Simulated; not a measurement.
# Pr2Co2Si4, PBE: a self-consistent calculation at fixed positions

Program: an electronic-structure code (development build), plane waves with its own PAW datasets. The cell is a known structure type with other elements put in, at an estimated volume. It was generated, and needn't be a real material.

## Input

Lengths are in Å, energies in eV and positions fractional. Keys for the starting density, mixing and convergence are left out.

```yaml
crystal:
  lattice:
    - [4.05289455, 0.0, 0.0]
    - [2.02644728, -8.41595371, 0.0]
    - [0.0, 0.0, -3.96695651]
  atoms:
    - { symbol: Pr, position: [0.1044, 0.7912, 0.75], spin: 2.0 }
    - { symbol: Pr, position: [0.8956, 0.2088, 0.25], spin: 2.0 }
    - { symbol: Co, position: [0.7509, 0.4982, 0.75], spin: 3.0 }
    - { symbol: Co, position: [0.2491, 0.5018, 0.25], spin: 3.0 }
    - { symbol: Si, position: [0.4646, 0.0708, 0.75] }
    - { symbol: Si, position: [0.5354, 0.9292, 0.25] }
    - { symbol: Si, position: [0.3195, 0.361, 0.75] }
    - { symbol: Si, position: [0.6805, 0.639, 0.25] }
kpoints:
  mp_grid: { grid: [5, 2, 5], shift: [0.0, 0.5, 0.5] }
magnetization:
  spin_polarized: true
scf:
  occupations: { method: fermi_dirac }
  lower_state_search: "off"
hamiltonian:
  pseudopotentials: { kind: paw }
  xc: pbe
basis:
  ecutwfc: 420
```

## Result

- Free energy: -26670.6086 eV per cell, -3333.8261 eV per atom (its zero depends on the PAW datasets)
- Energy extrapolated to zero smearing: -26670.3895 eV per cell
- Valence electrons: 76
- k-points at the start of the run: 15
- Spin: collinear
- Total spin moment of the cell: about 3.6 μB

Electrons near each atom are the smooth valence density's integral over a sphere (radii in Å: Pr 1.40, Co 1.39, Si 1.40). The spheres may overlap, only waves up to 11 Å⁻¹ are summed, and the values aren't ionic charges. The spin moments are the program's own, from other spheres that don't overlap.

| Atom | Electrons | Spin moment, μB |
|---|---|---|
| Pr 1 | 10.52 | 1.95 |
| Pr 2 | 10.52 | 1.95 |
| Co 3 | 16.95 | -0.34 |
| Co 4 | 16.95 | -0.34 |
| Si 5 | 3.65 | 0.00 |
| Si 6 | 3.65 | 0.00 |
| Si 7 | 3.75 | 0.00 |
| Si 8 | 3.75 | 0.00 |

Long-wave Fourier components of the smooth valence density, as its integral over the cell times exp(-iG·r), in electrons:

| h k l | d, Å | Re | Im |
|---|---|---|---|
| 0 1 0 | 8.416 | -24.9 | 0.00 |
| 0 2 0 | 4.208 | 16.6 | 0.00 |
| 1 0 0 | 3.940 | 7.06 | 0.00 |
| 1 1 0 | 3.940 | 7.06 | 0.00 |
| 0 1 1 | 3.588 | -9.28 | 0.00 |
| 0 1 -1 | 3.588 | 9.28 | 0.00 |
| 1 2 0 | 3.285 | -4.80 | 0.00 |
| 1 -1 0 | 3.285 | -4.80 | 0.00 |
| 0 2 1 | 2.886 | -6.15 | 0.00 |
| 0 2 -1 | 2.886 | 6.15 | 0.00 |
| 0 3 0 | 2.805 | -29.3 | 0.00 |
| 1 0 1 | 2.796 | -16.3 | 0.00 |
| 1 0 -1 | 2.796 | 16.3 | 0.00 |
| 1 1 1 | 2.796 | 16.3 | 0.00 |

This state isn't known to be the ground state. An open f shell has many self-consistent states, and a run often ends in a higher one.
